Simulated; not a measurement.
# Cl4Bi2Ag2S2, Hartree-Fock: a self-consistent calculation at fixed positions

Program: an electronic-structure code (development build), plane waves with its own PAW datasets. The cell is strained, with displaced atoms. It was generated, and needn't be a real material.

## Input

Lengths are in Å, energies in eV and positions fractional. Keys for the starting density, mixing and convergence are left out.

```yaml
crystal:
  lattice:
    - [4.006277, 0.001183, -0.005756]
    - [2.001097, -6.949181, 0.001924]
    - [0.012791, 0.006181, -8.877139]
  atoms:
    - { symbol: Cl, position: [0.363627, 0.287142, 0.415256] }
    - { symbol: Cl, position: [0.662236, 0.678183, 0.929013] }
    - { symbol: Cl, position: [0.674061, 0.703801, 0.577554] }
    - { symbol: Cl, position: [0.322495, 0.310324, 0.064074] }
    - { symbol: Bi, position: [0.271445, 0.429987, 0.741927] }
    - { symbol: Bi, position: [0.750736, 0.567923, 0.250186] }
    - { symbol: Ag, position: [0.955359, 0.013374, 0.499845] }
    - { symbol: Ag, position: [0.020509, 0.978093, 0.993689] }
    - { symbol: S, position: [0.91355, 0.157667, 0.737646] }
    - { symbol: S, position: [0.072526, 0.838452, 0.243989] }
kpoints:
  mp_grid: { grid: [3, 2, 1], shift: [0, 0, 0] }
magnetization:
  spin_polarized: false
scf:
  occupations: { method: fermi_dirac }
hamiltonian:
  pseudopotentials: { kind: paw }
  xc: hf
basis:
  ecutwfc: 420
```

## Result

The hybrid ran on the mesh above. Its free energy and density were then corrected to a 5×3×2 mesh, by adding the change that a PBE run showed between the two meshes.

- Free energy: -45628.8599 eV per cell, -4562.8860 eV per atom (its zero depends on the PAW datasets)
- Valence electrons: 108
- k-points at the start of the run: 4
- Spin: not polarised

Electrons near each atom are the smooth valence density's integral over a sphere (radii in Å: Cl 1.28, Bi 1.40, Ag 1.40, S 1.32). The spheres may overlap, only waves up to 11 Å⁻¹ are summed, and the values aren't ionic charges.

| Atom | Electrons |
|---|---|
| Cl 1 | 6.28 |
| Cl 2 | 6.27 |
| Cl 3 | 6.26 |
| Cl 4 | 6.26 |
| Bi 5 | 12.30 |
| Bi 6 | 12.32 |
| Ag 7 | 18.07 |
| Ag 8 | 17.98 |
| S 9 | 5.42 |
| S 10 | 5.40 |

Long-wave Fourier components of the smooth valence density, as its integral over the cell times exp(-iG·r), in electrons:

| h k l | d, Å | Re | Im |
|---|---|---|---|
| 0 0 1 | 8.877 | -0.43 | 0.66 |
| 0 1 0 | 6.950 | 8.92 | 0.55 |
| 0 1 -1 | 5.476 | -9.25 | 3.59 |
| 0 1 1 | 5.469 | 6.62 | 4.52 |
| 0 0 2 | 4.439 | 14.1 | -0.23 |
| 1 0 0 | 3.850 | 24.2 | 2.97 |
| 1 1 0 | 3.849 | 17.0 | 3.86 |
| 0 1 -2 | 3.743 | 37.8 | -0.65 |
| 0 1 2 | 3.738 | 38.7 | 2.09 |
| 1 0 1 | 3.536 | 8.88 | -6.84 |
| 1 1 1 | 3.534 | -6.94 | -1.84 |
| 1 1 -1 | 3.528 | 7.78 | -5.27 |
| 1 0 -1 | 3.528 | -7.33 | -5.71 |
| 0 2 0 | 3.475 | 22.7 | 0.71 |

This state isn't known to be the ground state.
